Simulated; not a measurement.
# Fe2S4, BLYP +U: a self-consistent calculation at fixed positions

Program: an electronic-structure code (development build), plane waves with its own PAW datasets. The cell is a known structure type with other elements put in, then strained and with its atoms displaced. It was generated, and needn't be a real material.

## Input

Lengths are in Å, energies in eV and positions fractional. Keys for the starting density, mixing and convergence are left out.

```yaml
crystal:
  lattice:
    - [4.568439, 0.039054, -0.066063]
    - [0.047045, 5.572197, -0.067366]
    - [-0.049317, -0.041748, 3.581397]
  atoms:
    - { symbol: Fe, position: [0.027854, 0.028601, 0.026186] }
    - { symbol: Fe, position: [0.475156, 0.50794, 0.505292] }
    - { symbol: S, position: [0.138411, 0.386427, 0.983734] }
    - { symbol: S, position: [0.813459, 0.607175, 0.911984] }
    - { symbol: S, position: [0.75456, 0.140456, 0.504724] }
    - { symbol: S, position: [0.275091, 0.84825, 0.556055] }
kpoints:
  mp_grid: { grid: [4, 3, 5], shift: [0.0, 0.5, 0.5] }
magnetization:
  spin_polarized: true
scf:
  occupations: { method: fermi_dirac }
hamiltonian:
  pseudopotentials: { kind: paw }
  xc: blyp
  hubbard:
    projectors: all-electron-ortho-atomic
    sites:
      - { species: Fe, l: d, u_eff: 2.53 }
      - { species: S, l: p, u_eff: 0.0 }
    v: [{ species: [Fe, S], l: [d, p], v: 0.47, r_cut: 2.491 }]
basis:
  ecutwfc: 420
```

## Result

- Free energy: -12599.7481 eV per cell, -2099.9580 eV per atom (its zero depends on the PAW datasets)
- Energy extrapolated to zero smearing: -12599.7282 eV per cell
- Valence electrons: 56
- k-points at the start of the run: 31
- Spin: collinear
- Total spin moment of the cell: about 1.9 μB

Electrons near each atom are the smooth valence density's integral over a sphere (radii in Å: Fe 1.40, S 1.32). The spheres may overlap, only waves up to 11 Å⁻¹ are summed, and the values aren't ionic charges. The spin moments are the program's own, from other spheres that don't overlap.

| Atom | Electrons | Spin moment, μB |
|---|---|---|
| Fe 1 | 16.33 | -0.12 |
| Fe 2 | 16.04 | 1.95 |
| S 3 | 5.90 | -0.01 |
| S 4 | 5.77 | 0.01 |
| S 5 | 5.42 | -0.07 |
| S 6 | 5.50 | -0.01 |

Long-wave Fourier components of the smooth valence density, as its integral over the cell times exp(-iG·r), in electrons:

| h k l | d, Å | Re | Im |
|---|---|---|---|
| 0 1 0 | 5.571 | -1.60 | -1.80 |
| 1 0 0 | 4.567 | 3.70 | -3.79 |
| 0 0 1 | 3.580 | -0.49 | 1.67 |
| 1 1 0 | 3.561 | 23.0 | -4.40 |
| 1 -1 0 | 3.503 | 20.1 | 3.42 |
| 0 1 -1 | 3.044 | 17.6 | 0.04 |
| 0 1 1 | 2.980 | 14.2 | -5.85 |
| 1 0 -1 | 2.856 | 24.9 | 1.38 |
| 0 2 0 | 2.785 | 20.8 | -5.13 |
| 1 0 1 | 2.780 | 23.5 | -1.98 |
| 1 1 -1 | 2.572 | -7.05 | -3.33 |
| 1 -1 -1 | 2.512 | 2.51 | -0.51 |
| 1 -1 1 | 2.495 | 4.32 | -3.74 |
| 1 1 1 | 2.479 | -6.13 | -6.64 |

This state isn't known to be the ground state.
